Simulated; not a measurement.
# W2Li2O8Rh, a composed functional: a self-consistent calculation at fixed positions

Program: an electronic-structure code (development build), plane waves with its own PAW datasets. The cell is a known structure type with other elements put in, at an estimated volume. It was generated, and needn't be a real material.

## Input

Lengths are in Å, energies in eV and positions fractional. Keys for the starting density, mixing and convergence are left out.

```yaml
crystal:
  lattice:
    - [4.948132, 0.0, 0.0]
    - [-2.427489, 5.100791, 0.0]
    - [0.152104, 2.204404, 5.459009]
  atoms:
    - { symbol: W, position: [0.2643, 0.5337, 0.6649] }
    - { symbol: W, position: [0.7357, 0.4663, 0.3351] }
    - { symbol: Li, position: [0.027, 0.072, 0.254] }
    - { symbol: Li, position: [0.973, 0.928, 0.746] }
    - { symbol: O, position: [0.9678, 0.2421, 0.9231] }
    - { symbol: O, position: [0.0322, 0.7579, 0.0769] }
    - { symbol: O, position: [0.5136, 0.7499, 0.81] }
    - { symbol: O, position: [0.4864, 0.2501, 0.19] }
    - { symbol: O, position: [0.5482, 0.7218, 0.3299] }
    - { symbol: O, position: [0.4518, 0.2782, 0.6701] }
    - { symbol: O, position: [0.0437, 0.7276, 0.543] }
    - { symbol: O, position: [0.9563, 0.2724, 0.457] }
    - { symbol: Rh, position: [0.5, 0.0, 0.0] }
kpoints:
  mp_grid: { grid: [4, 4, 4], shift: [0.0, 0.5, 0.5] }
magnetization:
  spin_polarized: false
scf:
  occupations: { method: fermi_dirac }
  lower_state_search: "off"
hamiltonian:
  pseudopotentials: { kind: paw }
  xc: { exchange: r2scan, correlation: pbe }
basis:
  ecutwfc: 500
```

## Result

- Free energy: -32170.8943 eV per cell, -2474.6842 eV per atom (its zero depends on the PAW datasets)
- Energy extrapolated to zero smearing: -32170.8338 eV per cell
- Valence electrons: 99
- k-points at the start of the run: 32
- Spin: not polarised

Electrons near each atom are the smooth valence density's integral over a sphere (radii in Å: W 1.40, Li 1.40, O 0.95, Rh 1.40). The spheres may overlap, only waves up to 11 Å⁻¹ are summed, and the values aren't ionic charges.

| Atom | Electrons |
|---|---|
| W 1 | 13.47 |
| W 2 | 13.47 |
| Li 3 | 3.41 |
| Li 4 | 3.41 |
| O 5 | 5.83 |
| O 6 | 5.83 |
| O 7 | 5.83 |
| O 8 | 5.83 |
| O 9 | 5.81 |
| O 10 | 5.81 |
| O 11 | 5.81 |
| O 12 | 5.81 |
| Rh 13 | 16.28 |

Long-wave Fourier components of the smooth valence density, as its integral over the cell times exp(-iG·r), in electrons:

| h k l | d, Å | Re | Im |
|---|---|---|---|
| 0 0 1 | 5.459 | 1.03 | 0.00 |
| 0 1 0 | 4.730 | -4.91 | 0.00 |
| 0 1 1 | 4.506 | 21.9 | 0.00 |
| 1 -1 0 | 4.384 | -11.5 | 0.00 |
| 1 0 0 | 4.382 | -10.6 | 0.00 |
| 1 0 1 | 3.798 | 4.60 | 0.00 |
| 1 -1 -1 | 3.705 | 6.61 | 0.00 |
| 1 -1 1 | 3.190 | -24.8 | 0.00 |
| 1 0 -1 | 3.132 | -23.6 | 0.00 |
| 0 1 -1 | 3.053 | 23.2 | 0.00 |
| 0 1 2 | 2.876 | 14.5 | 0.00 |
| 1 1 1 | 2.776 | -21.7 | 0.00 |
| 1 -2 -1 | 2.740 | -20.8 | 0.00 |
| 0 0 2 | 2.729 | 1.41 | 0.00 |

This state isn't known to be the ground state.
